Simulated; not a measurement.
# W4Te8, PBE: a self-consistent calculation at fixed positions

Program: an electronic-structure code (development build), plane waves with its own PAW datasets. The cell is strained, with displaced atoms. It was generated, and needn't be a real material.

## Input

Lengths are in Å, energies in eV and positions fractional. Keys for the starting density, mixing and convergence are left out.

```yaml
crystal:
  lattice:
    - [6.424834, -0.038452, -0.015602]
    - [-0.021399, 3.585219, -0.009]
    - [-0.034944, -0.036223, 14.40169]
  atoms:
    - { symbol: W, position: [0.537953, 0.943301, 0.998315] }
    - { symbol: W, position: [0.439996, 0.523382, 0.481799] }
    - { symbol: W, position: [0.941753, 0.48815, 0.002413] }
    - { symbol: W, position: [0.088307, 0.984166, 0.498816] }
    - { symbol: Te, position: [0.302779, 0.466118, 0.101062] }
    - { symbol: Te, position: [0.710672, 0.983249, 0.599449] }
    - { symbol: Te, position: [0.350872, 0.018653, 0.337126] }
    - { symbol: Te, position: [0.640682, 0.526949, 0.857441] }
    - { symbol: Te, position: [0.850847, 0.498911, 0.396081] }
    - { symbol: Te, position: [0.173879, 0.002015, 0.885949] }
    - { symbol: Te, position: [0.772324, 0.986627, 0.129012] }
    - { symbol: Te, position: [0.230819, 0.538781, 0.626473] }
kpoints:
  mp_grid: { grid: [3, 5, 2], shift: [0.5, 0.0, 0.0] }
magnetization:
  spin_polarized: false
scf:
  occupations: { method: fermi_dirac }
  lower_state_search: "off"
hamiltonian:
  pseudopotentials: { kind: paw }
  xc: pbe
basis:
  ecutwfc: 420
```

## Result

- Free energy: -97377.8640 eV per cell, -8114.8220 eV per atom (its zero depends on the PAW datasets)
- Energy extrapolated to zero smearing: -97377.7965 eV per cell
- Valence electrons: 184
- k-points at the start of the run: 16
- Spin: not polarised

Electrons near each atom are the smooth valence density's integral over a sphere (radii in Å: W 1.40, Te 1.40). The spheres may overlap, only waves up to 11 Å⁻¹ are summed, and the values aren't ionic charges.

| Atom | Electrons |
|---|---|
| W 1 | 12.57 |
| W 2 | 12.40 |
| W 3 | 12.28 |
| W 4 | 12.42 |
| Te 5 | 14.22 |
| Te 6 | 14.07 |
| Te 7 | 14.11 |
| Te 8 | 14.16 |
| Te 9 | 14.15 |
| Te 10 | 14.12 |
| Te 11 | 14.35 |
| Te 12 | 14.34 |

Long-wave Fourier components of the smooth valence density, as its integral over the cell times exp(-iG·r), in electrons:

| h k l | d, Å | Re | Im |
|---|---|---|---|
| 0 0 1 | 14.401 | 0.81 | -2.39 |
| 0 0 2 | 7.201 | 52.8 | 1.71 |
| 1 0 0 | 6.424 | -8.10 | -4.89 |
| 1 0 -1 | 5.878 | -3.75 | 8.73 |
| 1 0 1 | 5.856 | -2.58 | 10.1 |
| 1 0 -2 | 4.806 | 2.58 | 0.95 |
| 0 0 3 | 4.801 | -1.03 | 0.13 |
| 1 0 2 | 4.782 | 6.58 | -0.05 |
| 1 0 -3 | 3.855 | -6.13 | -2.46 |
| 1 0 3 | 3.837 | 5.01 | -5.81 |
| 0 0 4 | 3.600 | -40.6 | -12.2 |
| 0 1 0 | 3.585 | 0.08 | 7.32 |
| 0 1 -1 | 3.483 | 6.82 | 3.34 |
| 0 1 1 | 3.475 | -4.00 | -7.13 |

This state isn't known to be the ground state.
